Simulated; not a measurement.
# Cd2Al2F10, a composed functional: a self-consistent calculation at fixed positions

Program: an electronic-structure code (development build), plane waves with its own PAW datasets. The cell is a known structure type with other elements put in, at an estimated volume. It was generated, and needn't be a real material.

## Input

Lengths are in Å, energies in eV and positions fractional. Keys for the starting density, mixing and convergence are left out.

```yaml
crystal:
  lattice:
    - [3.715639, 0.0, 0.0]
    - [1.85782, -5.108395, 0.0]
    - [0.0, 0.0, -9.888118]
  atoms:
    - { symbol: Cd, position: [0.5, 0.0, 0.0] }
    - { symbol: Cd, position: [0.5, 0.0, 0.5] }
    - { symbol: Al, position: [0.2059, 0.5882, 0.75] }
    - { symbol: Al, position: [0.7941, 0.4118, 0.25] }
    - { symbol: F, position: [0.3296, 0.3408, 0.8824] }
    - { symbol: F, position: [0.6704, 0.6592, 0.3824] }
    - { symbol: F, position: [0.6704, 0.6592, 0.1176] }
    - { symbol: F, position: [0.3296, 0.3408, 0.6176] }
    - { symbol: F, position: [0.0731, 0.8538, 0.8844] }
    - { symbol: F, position: [0.9269, 0.1462, 0.3844] }
    - { symbol: F, position: [0.9269, 0.1462, 0.1156] }
    - { symbol: F, position: [0.0731, 0.8538, 0.6156] }
    - { symbol: F, position: [0.6923, 0.6154, 0.75] }
    - { symbol: F, position: [0.3077, 0.3846, 0.25] }
kpoints:
  mp_grid: { grid: [5, 4, 2], shift: [0.5, 0.0, 0.0] }
magnetization:
  spin_polarized: false
scf:
  occupations: { method: cold, width: 0.255 }
  lower_state_search: "off"
hamiltonian:
  pseudopotentials: { kind: paw }
  xc: { exchange: { rpw86: 0.81, rpbe: 0.19 }, correlation: lyp }
basis:
  ecutwfc: 420
```

## Result

- Free energy: -25845.6506 eV per cell, -1846.1179 eV per atom (its zero depends on the PAW datasets)
- Energy extrapolated to zero smearing: -25845.6506 eV per cell
- Valence electrons: 116
- k-points at the start of the run: 22
- Spin: not polarised

Electrons near each atom are the smooth valence density's integral over a sphere (radii in Å: Cd 1.40, Al 1.40, F 0.96). The spheres may overlap, only waves up to 11 Å⁻¹ are summed, and the values aren't ionic charges.

| Atom | Electrons |
|---|---|
| Cd 1 | 18.64 |
| Cd 2 | 18.64 |
| Al 3 | 3.82 |
| Al 4 | 3.82 |
| F 5 | 6.76 |
| F 6 | 6.76 |
| F 7 | 6.76 |
| F 8 | 6.76 |
| F 9 | 6.74 |
| F 10 | 6.74 |
| F 11 | 6.74 |
| F 12 | 6.74 |
| F 13 | 6.79 |
| F 14 | 6.79 |

Long-wave Fourier components of the smooth valence density, as its integral over the cell times exp(-iG·r), in electrons:

| h k l | d, Å | Re | Im |
|---|---|---|---|
| 0 1 0 | 5.108 | 23.4 | 0.00 |
| 0 0 2 | 4.944 | 23.4 | 0.00 |
| 0 1 1 | 4.538 | -8.51 | 0.00 |
| 0 1 -1 | 4.538 | 8.51 | 0.00 |
| 0 1 2 | 3.553 | 39.9 | 0.00 |
| 0 1 -2 | 3.553 | 39.9 | 0.00 |
| 1 0 0 | 3.492 | -23.2 | 0.00 |
| 1 1 0 | 3.492 | -23.2 | 0.00 |
| 1 0 1 | 3.293 | 10.6 | 0.00 |
| 1 0 -1 | 3.293 | -10.6 | 0.00 |
| 1 1 1 | 3.293 | -10.6 | 0.00 |
| 1 1 -1 | 3.293 | 10.6 | 0.00 |
| 1 0 2 | 2.852 | -21.0 | 0.00 |
| 1 0 -2 | 2.852 | -21.0 | 0.00 |

This state isn't known to be the ground state.
